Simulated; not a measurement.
# I4F4O8, PBE: a self-consistent calculation at fixed positions

Program: an electronic-structure code (development build), plane waves with its own PAW datasets. The cell matches entry 4320644 of the Crystallography Open Database, at 1.026 times its volume per atom.

## Input

Lengths are in Å, energies in eV and positions fractional. Keys for the starting density, mixing and convergence are left out.

```yaml
crystal:
  lattice:
    - [5.489221, 0.0, 0.0]
    - [0.0, 5.716173, 0.0]
    - [0.0, 0.0, 7.756727]
  atoms:
    - { symbol: I, position: [0.20529, 0.6001, 0.16435] }
    - { symbol: I, position: [0.29471, 0.3999, 0.66435] }
    - { symbol: I, position: [0.70529, 0.8999, 0.83565] }
    - { symbol: I, position: [0.79471, 0.1001, 0.33565] }
    - { symbol: F, position: [0.3659, 0.3221, 0.0846] }
    - { symbol: F, position: [0.1341, 0.6779, 0.5846] }
    - { symbol: F, position: [0.8659, 0.1779, 0.9154] }
    - { symbol: F, position: [0.6341, 0.8221, 0.4154] }
    - { symbol: O, position: [0.9369, 0.4463, 0.2431] }
    - { symbol: O, position: [0.5631, 0.5537, 0.7431] }
    - { symbol: O, position: [0.4369, 0.0537, 0.7569] }
    - { symbol: O, position: [0.0631, 0.9463, 0.2569] }
    - { symbol: O, position: [0.1046, 0.6642, 0.9502] }
    - { symbol: O, position: [0.3954, 0.3358, 0.4502] }
    - { symbol: O, position: [0.6046, 0.8358, 0.0498] }
    - { symbol: O, position: [0.8954, 0.1642, 0.5498] }
kpoints:
  mp_grid: { grid: [4, 3, 3], shift: [0.5, 0.5, 0.5] }
magnetization:
  spin_polarized: false
scf:
  occupations: { method: fermi_dirac }
  lower_state_search: "off"
hamiltonian:
  pseudopotentials: { kind: paw }
  xc: pbe
basis:
  ecutwfc: 420
```

## Result

- Free energy: -37803.8117 eV per cell, -2362.7382 eV per atom (its zero depends on the PAW datasets)
- Energy extrapolated to zero smearing: -37803.8117 eV per cell
- Valence electrons: 144
- k-points at the start of the run: 8
- Spin: not polarised

Electrons near each atom are the smooth valence density's integral over a sphere (radii in Å: I 1.40, F 0.96, O 0.95). The spheres may overlap, only waves up to 11 Å⁻¹ are summed, and the values aren't ionic charges.

| Atom | Electrons |
|---|---|
| I 1 | 15.79 |
| I 2 | 15.79 |
| I 3 | 15.79 |
| I 4 | 15.79 |
| F 5 | 6.71 |
| F 6 | 6.71 |
| F 7 | 6.71 |
| F 8 | 6.71 |
| O 9 | 5.74 |
| O 10 | 5.74 |
| O 11 | 5.74 |
| O 12 | 5.74 |
| O 13 | 5.72 |
| O 14 | 5.72 |
| O 15 | 5.72 |
| O 16 | 5.72 |

Long-wave Fourier components of the smooth valence density, as the integral over the cell of the density times exp(-iG·r), in electrons:

| h k l | d, Å | Re | Im |
|---|---|---|---|
| 0 1 1 | 4.602 | 0.00 | 13.0 |
| 0 1 -1 | 4.602 | 0.00 | 13.0 |
| 1 0 1 | 4.481 | 0.00 | -17.9 |
| 1 0 -1 | 4.481 | 0.00 | 17.9 |
| 1 1 0 | 3.959 | 0.00 | 43.5 |
| 1 -1 0 | 3.959 | 0.00 | 43.5 |
| 0 0 2 | 3.878 | -14.1 | 0.00 |
| 1 1 1 | 3.526 | -7.44 | -12.8 |
| 1 1 -1 | 3.526 | -7.44 | 12.8 |
| 1 -1 1 | 3.526 | -7.44 | 12.8 |
| 1 -1 -1 | 3.526 | -7.44 | -12.8 |
| 0 1 2 | 3.209 | 0.00 | 33.8 |
| 0 1 -2 | 3.209 | 0.00 | -33.8 |
| 1 0 2 | 3.167 | -41.8 | 0.00 |

This state isn't known to be the ground state.
